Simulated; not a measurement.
# SiF5N2, PBE: a self-consistent calculation at fixed positions

Program: an electronic-structure code (development build), plane waves with its own PAW datasets. The cell is a crystal's, with a point defect. It was generated, and needn't be a real material.

## Input

Lengths are in Å, energies in eV and positions fractional. Keys for the starting density, mixing and convergence are left out.

```yaml
crystal:
  lattice:
    - [5.733238, -0.004335, 0.10188]
    - [-2.870373, 4.827849, -0.035945]
    - [0.084369, 0.014339, 4.683151]
  atoms:
    - { symbol: Si, position: [0.017284, 0.014466, 0.984092] }
    - { symbol: F, position: [0.176548, 0.307537, 0.228374] }
    - { symbol: F, position: [0.730027, 0.872202, 0.179393] }
    - { symbol: F, position: [0.869815, 0.165189, 0.817075] }
    - { symbol: F, position: [0.231637, 0.136378, 0.777619] }
    - { symbol: F, position: [0.856161, 0.711483, 0.785725] }
    - { symbol: "N", position: [0.304615, 0.642794, 0.261533] }
    - { symbol: "N", position: [0.662522, 0.333799, 0.747933] }
kpoints:
  mp_grid: { grid: [4, 4, 4], shift: [0.0, 0.0, 0.0] }
magnetization:
  spin_polarized: false
scf:
  occupations: { method: tetrahedron }
  lower_state_search: "off"
hamiltonian:
  pseudopotentials: { kind: paw }
  xc: pbe
basis:
  ecutwfc: 420
```

## Result

- Free energy: -5430.9550 eV per cell, -678.8694 eV per atom (its zero depends on the PAW datasets)
- Valence electrons: 49
- k-points at the start of the run: 36
- Spin: not polarised

Electrons near each atom are the smooth valence density's integral over a sphere (radii in Å: Si 1.40, F 0.96, N 1.02). The spheres may overlap, only waves up to 11 Å⁻¹ are summed, and the values aren't ionic charges.

| Atom | Electrons |
|---|---|
| Si 1 | 8.27 |
| F 2 | 6.69 |
| F 3 | 6.75 |
| F 4 | 6.75 |
| F 5 | 6.93 |
| F 6 | 6.70 |
| N 7 | 4.18 |
| N 8 | 4.06 |

Long-wave Fourier components of the smooth valence density, as its integral over the cell times exp(-iG·r), in electrons:

| h k l | d, Å | Re | Im |
|---|---|---|---|
| 1 -1 0 | 4.931 | 13.6 | 7.10 |
| 1 0 0 | 4.924 | 9.55 | 3.51 |
| 0 1 0 | 4.826 | 5.40 | -5.93 |
| 0 0 1 | 4.681 | 10.2 | 6.39 |
| 1 0 1 | 3.451 | -4.66 | 9.03 |
| 1 -1 1 | 3.443 | 21.0 | 2.93 |
| 0 1 1 | 3.370 | 11.7 | 3.27 |
| 0 1 -1 | 3.349 | -3.07 | -4.81 |
| 1 -1 -1 | 3.349 | -12.2 | 3.04 |
| 1 0 -1 | 3.336 | 11.9 | -1.83 |
| 2 -1 0 | 2.865 | 5.33 | -0.14 |
| 1 -2 0 | 2.807 | 2.50 | 2.92 |
| 1 1 0 | 2.803 | -5.91 | 0.73 |
| 2 -1 1 | 2.484 | 1.72 | -0.98 |

This state isn't known to be the ground state.
